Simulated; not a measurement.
# TiC, PBE: a self-consistent calculation at fixed positions

Program: an electronic-structure code (development build), plane waves with its own PAW datasets. The cell is a known structure type with other elements put in, at an estimated volume. It was generated, and needn't be a real material.

## Input

Lengths are in Å, energies in eV and positions fractional. Keys for the starting density, mixing and convergence are left out.

```yaml
crystal:
  lattice:
    - [2.538597, 0.0, 0.0]
    - [0.0, 2.538597, 0.0]
    - [0.0, 0.0, 3.631769]
  atoms:
    - { symbol: Ti, position: [0.0, 0.0, 0.0] }
    - { symbol: C, position: [0.5, 0.5, 0.5] }
kpoints:
  mp_grid: { grid: [7, 7, 5], shift: [0.5, 0.5, 0.0] }
magnetization:
  spin_polarized: false
scf:
  occupations: { method: fermi_dirac }
  lower_state_search: "off"
hamiltonian:
  pseudopotentials: { kind: paw }
  xc: pbe
basis:
  ecutwfc: 420
```

## Result

- Free energy: -2748.8640 eV per cell, -1374.4320 eV per atom (its zero depends on the PAW datasets)
- Energy extrapolated to zero smearing: -2748.8453 eV per cell
- Valence electrons: 16
- k-points at the start of the run: 30
- Spin: not polarised

Electrons near each atom are the smooth valence density's integral over a sphere (radii in Å: Ti 1.40, C 1.06). The spheres may overlap, only waves up to 11 Å⁻¹ are summed, and the values aren't ionic charges.

| Atom | Electrons |
|---|---|
| Ti 1 | 11.12 |
| C 2 | 3.39 |

Long-wave Fourier components of the smooth valence density, as its integral over the cell times exp(-iG·r), in electrons:

| h k l | d, Å | Re | Im |
|---|---|---|---|
| 0 0 1 | 3.632 | 5.63 | 0.00 |
| 0 1 0 | 2.539 | 4.43 | 0.00 |
| 1 0 0 | 2.539 | 4.43 | 0.00 |
| 0 1 1 | 2.081 | 6.29 | 0.00 |
| 0 1 -1 | 2.081 | 6.29 | 0.00 |
| 1 0 1 | 2.081 | 6.29 | 0.00 |
| 1 0 -1 | 2.081 | 6.29 | 0.00 |
| 0 0 2 | 1.816 | 5.09 | 0.00 |
| 1 1 0 | 1.795 | 4.91 | 0.00 |
| 1 -1 0 | 1.795 | 4.91 | 0.00 |
| 1 1 1 | 1.609 | 2.87 | 0.00 |
| 1 1 -1 | 1.609 | 2.87 | 0.00 |
| 1 -1 1 | 1.609 | 2.87 | 0.00 |
| 1 -1 -1 | 1.609 | 2.87 | 0.00 |

This state isn't known to be the ground state.
